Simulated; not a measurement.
# Tb2Lu2Se6, r2SCAN: a self-consistent calculation at fixed positions

Program: an electronic-structure code (development build), plane waves with its own PAW datasets. The cell is a known structure type with other elements put in, at an estimated volume. It was generated, and needn't be a real material.

## Input

Lengths are in Å, energies in eV and positions fractional. Keys for the starting density, mixing and convergence are left out.

```yaml
crystal:
  lattice:
    - [3.982886, 0.0, 0.0]
    - [1.991443, -6.481687, 0.0]
    - [0.0, 0.0, -9.829392]
  atoms:
    - { symbol: Tb, position: [0.74841, 0.50318, 0.75] }
    - { symbol: Tb, position: [0.25159, 0.49682, 0.25] }
    - { symbol: Lu, position: [0.0, 0.0, 0.0] }
    - { symbol: Lu, position: [0.0, 0.0, 0.5] }
    - { symbol: Se, position: [0.35586, 0.28828, 0.93729] }
    - { symbol: Se, position: [0.64414, 0.71172, 0.43729] }
    - { symbol: Se, position: [0.64414, 0.71172, 0.06271] }
    - { symbol: Se, position: [0.35586, 0.28828, 0.56271] }
    - { symbol: Se, position: [0.08739, 0.82522, 0.75] }
    - { symbol: Se, position: [0.91261, 0.17478, 0.25] }
kpoints:
  mp_grid: { grid: [5, 3, 2], shift: [0.5, 0.5, 0.0] }
magnetization:
  spin_polarized: false
scf:
  occupations: { method: fermi_dirac }
  lower_state_search: standard
hamiltonian:
  pseudopotentials: { kind: paw }
  xc: r2scan
total_charge: -2
basis:
  ecutwfc: 500
```

## Result

- Free energy: -82256.5971 eV per cell, -8225.6597 eV per atom (its zero depends on the PAW datasets)
- Energy extrapolated to zero smearing: -82256.3926 eV per cell
- Valence electrons: 186
- k-points at the start of the run: 16
- Spin: not polarised

Electrons near each atom are the smooth valence density's integral over a sphere (radii in Å: Tb 1.40, Lu 1.40, Se 1.40). The spheres may overlap, only waves up to 11 Å⁻¹ are summed, and the values aren't ionic charges.

| Atom | Electrons |
|---|---|
| Tb 1 | 16.86 |
| Tb 2 | 16.86 |
| Lu 3 | 22.96 |
| Lu 4 | 22.96 |
| Se 5 | 15.25 |
| Se 6 | 15.25 |
| Se 7 | 15.25 |
| Se 8 | 15.25 |
| Se 9 | 15.33 |
| Se 10 | 15.33 |

Long-wave Fourier components of the smooth valence density, as its integral over the cell times exp(-iG·r), in electrons:

| h k l | d, Å | Re | Im |
|---|---|---|---|
| 0 1 0 | 6.482 | 11.3 | 0.00 |
| 0 1 1 | 5.411 | -4.75 | 0.00 |
| 0 1 -1 | 5.411 | 4.75 | 0.00 |
| 0 0 2 | 4.915 | 23.0 | 0.00 |
| 0 1 2 | 3.916 | 46.5 | 0.00 |
| 0 1 -2 | 3.916 | 46.5 | 0.00 |
| 1 0 0 | 3.807 | 28.7 | 0.00 |
| 1 1 0 | 3.807 | 28.7 | 0.00 |
| 1 0 1 | 3.550 | 1.23 | 0.00 |
| 1 0 -1 | 3.550 | -1.23 | 0.00 |
| 1 1 1 | 3.550 | -1.23 | 0.00 |
| 1 1 -1 | 3.550 | 1.23 | 0.00 |
| 0 2 0 | 3.241 | 6.14 | 0.00 |
| 0 2 1 | 3.078 | -25.0 | 0.00 |

This state isn't known to be the ground state.
